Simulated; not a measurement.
# Th2TeN2, PBE: a self-consistent calculation at fixed positions

Program: an electronic-structure code (development build), plane waves with its own PAW datasets. The cell is strained, with displaced atoms. It was generated, and needn't be a real material.

## Input

Lengths are in Å, energies in eV and positions fractional. Keys for the starting density, mixing and convergence are left out.

```yaml
crystal:
  lattice:
    - [-0.014618, 4.083096, 0.035117]
    - [4.1562, -0.014618, -0.080219]
    - [2.198294, 1.978423, -6.528918]
  atoms:
    - { symbol: Th, position: [0.318831, 0.334127, 0.326985] }
    - { symbol: Th, position: [0.711131, 0.690477, 0.642175] }
    - { symbol: Te, position: [0.994353, 0.030412, 0.988053] }
    - { symbol: "N", position: [0.285652, 0.764826, 0.511644] }
    - { symbol: "N", position: [0.757314, 0.252858, 0.500771] }
kpoints:
  mp_grid: { grid: [5, 5, 3], shift: [0.0, 0.5, 0.0] }
magnetization:
  spin_polarized: false
scf:
  occupations: { method: fermi_dirac }
  lower_state_search: "off"
hamiltonian:
  pseudopotentials: { kind: paw }
  xc: pbe
basis:
  ecutwfc: 420
```

## Result

- Free energy: -34223.4585 eV per cell, -6844.6917 eV per atom (its zero depends on the PAW datasets)
- Energy extrapolated to zero smearing: -34223.4584 eV per cell
- Valence electrons: 50
- k-points at the start of the run: 38
- Spin: not polarised

Electrons near each atom are the smooth valence density's integral over a sphere (radii in Å: Th 1.40, Te 1.40, N 1.02). The spheres may overlap, only waves up to 11 Å⁻¹ are summed, and the values aren't ionic charges.

| Atom | Electrons |
|---|---|
| Th 1 | 8.70 |
| Th 2 | 8.93 |
| Te 3 | 14.15 |
| N 4 | 5.10 |
| N 5 | 5.08 |

Long-wave Fourier components of the smooth valence density, as its integral over the cell times exp(-iG·r), in electrons:

| h k l | d, Å | Re | Im |
|---|---|---|---|
| 0 0 1 | 6.502 | -5.38 | 0.50 |
| 0 1 1 | 4.002 | 4.75 | -1.48 |
| 1 0 0 | 3.914 | 6.91 | 0.94 |
| 0 1 0 | 3.913 | 6.52 | -1.77 |
| 1 0 1 | 3.876 | 5.30 | 1.03 |
| 0 0 2 | 3.251 | 14.0 | 0.19 |
| 0 1 2 | 3.059 | 18.5 | 0.43 |
| 1 0 -1 | 2.997 | 17.2 | -1.83 |
| 1 0 2 | 2.947 | 15.5 | 2.66 |
| 0 1 -1 | 2.943 | 16.2 | -3.70 |
| 1 -1 0 | 2.921 | 9.28 | 2.48 |
| 1 1 1 | 2.902 | 9.48 | 0.31 |
| 1 -1 -1 | 2.705 | 10.9 | 1.42 |
| 1 1 2 | 2.665 | 12.2 | -1.75 |

This state isn't known to be the ground state.
